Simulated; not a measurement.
# InAuY, PBE: a self-consistent calculation at fixed positions

Program: an electronic-structure code (development build), plane waves with its own PAW datasets. The cell is a crystal's, with a point defect. It was generated, and needn't be a real material.

## Input

Lengths are in Å, energies in eV and positions fractional. Keys for the starting density, mixing and convergence are left out.

```yaml
crystal:
  lattice:
    - [-0.147989, 3.576781, 3.604654]
    - [3.628434, 0.004411, 3.452254]
    - [3.439658, 3.235606, 0.193186]
  atoms:
    - { symbol: In, position: [0.493672, 0.524352, 0.480933] }
    - { symbol: Au, position: [0.251506, 0.239263, 0.2456] }
    - { symbol: "Y", position: [0.998674, 0.985181, 0.002107] }
kpoints:
  mp_grid: { grid: [4, 5, 5], shift: [0.0, 0.0, 0.5] }
magnetization:
  spin_polarized: false
scf:
  occupations: { method: gaussian, width: 0.1752 }
  lower_state_search: "off"
hamiltonian:
  pseudopotentials: { kind: paw }
  xc: pbe
basis:
  ecutwfc: 420
```

## Result

- Free energy: -22597.6258 eV per cell, -7532.5419 eV per atom (its zero depends on the PAW datasets)
- Energy extrapolated to zero smearing: -22597.5974 eV per cell
- Valence electrons: 43
- k-points at the start of the run: 51
- Spin: not polarised

Electrons near each atom are the smooth valence density's integral over a sphere (radii in Å: In 1.40, Au 1.40, Y 1.40). The spheres may overlap, only waves up to 11 Å⁻¹ are summed, and the values aren't ionic charges.

| Atom | Electrons |
|---|---|
| In 1 | 11.43 |
| Au 2 | 17.89 |
| Y 3 | 8.77 |

Long-wave Fourier components of the smooth valence density, as its integral over the cell times exp(-iG·r), in electrons:

| h k l | d, Å | Re | Im |
|---|---|---|---|
| 1 0 0 | 4.264 | -2.62 | -15.2 |
| 1 1 1 | 4.034 | -3.75 | 14.9 |
| 0 1 0 | 4.007 | -1.46 | -12.3 |
| 0 0 1 | 3.732 | -2.06 | -14.9 |
| 0 1 1 | 3.595 | 1.53 | -1.02 |
| 1 1 0 | 3.418 | 1.25 | -1.14 |
| 1 0 1 | 3.379 | 1.18 | 1.06 |
| 1 -1 0 | 2.591 | 20.7 | 0.12 |
| 2 1 1 | 2.536 | 20.3 | 1.46 |
| 1 2 1 | 2.501 | 19.8 | 1.30 |
| 1 0 -1 | 2.454 | 19.6 | -0.71 |
| 1 1 2 | 2.351 | 18.5 | 2.01 |
| 0 1 -1 | 2.289 | 17.7 | -0.77 |
| 1 -1 -1 | 2.218 | -1.10 | 7.46 |

This state isn't known to be the ground state.
